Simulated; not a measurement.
# LiLuP, PBE: a self-consistent calculation at fixed positions

Program: an electronic-structure code (development build), plane waves with its own PAW datasets. The cell is a known structure type with other elements put in, then strained and with its atoms displaced. It was generated, and needn't be a real material.

## Input

Lengths are in Å, energies in eV and positions fractional. Keys for the starting density, mixing and convergence are left out.

```yaml
crystal:
  lattice:
    - [-0.074068, 2.981589, 3.094296]
    - [3.071426, -0.095212, 3.11544]
    - [3.154545, 3.085852, -0.178331]
  atoms:
    - { symbol: Li, position: [0.720269, 0.741416, 0.758489] }
    - { symbol: Lu, position: [0.269729, 0.242931, 0.233803] }
    - { symbol: P, position: [0.028854, 0.957704, 0.012558] }
kpoints:
  mp_grid: { grid: [5, 5, 5], shift: [0.5, 0.5, 0.5] }
magnetization:
  spin_polarized: false
scf:
  occupations: { method: fermi_dirac }
  lower_state_search: "off"
hamiltonian:
  pseudopotentials: { kind: paw }
  xc: pbe
basis:
  ecutwfc: 420
```

## Result

- Free energy: -15695.2981 eV per cell, -5231.7660 eV per atom (its zero depends on the PAW datasets)
- Energy extrapolated to zero smearing: -15695.2795 eV per cell
- Valence electrons: 33
- k-points at the start of the run: 63
- Spin: not polarised

Electrons near each atom are the smooth valence density's integral over a sphere (radii in Å: Li 1.40, Lu 1.40, P 1.39). The spheres may overlap, only waves up to 11 Å⁻¹ are summed, and the values aren't ionic charges.

| Atom | Electrons |
|---|---|
| Li 1 | 2.79 |
| Lu 2 | 22.93 |
| P 3 | 4.67 |

Long-wave Fourier components of the smooth valence density, as its integral over the cell times exp(-iG·r), in electrons:

| h k l | d, Å | Re | Im |
|---|---|---|---|
| 0 0 1 | 3.765 | 4.79 | -17.3 |
| 0 1 0 | 3.639 | 3.21 | -16.2 |
| 1 0 0 | 3.602 | -0.24 | -17.2 |
| 1 1 1 | 3.493 | 2.35 | 16.6 |
| 1 1 0 | 3.186 | -17.4 | 1.14 |
| 0 1 1 | 3.147 | -17.3 | -2.18 |
| 1 0 1 | 3.077 | -17.4 | -0.41 |
| 1 0 -1 | 2.296 | 16.3 | -2.88 |
| 0 1 -1 | 2.287 | 16.5 | -0.38 |
| 1 1 2 | 2.201 | 15.9 | 1.84 |
| 1 -1 0 | 2.199 | 15.6 | -2.35 |
| 1 2 1 | 2.186 | 15.7 | 1.41 |
| 2 1 1 | 2.146 | 15.3 | -0.91 |
| 1 1 -1 | 1.976 | -2.46 | -10.8 |

This state isn't known to be the ground state.
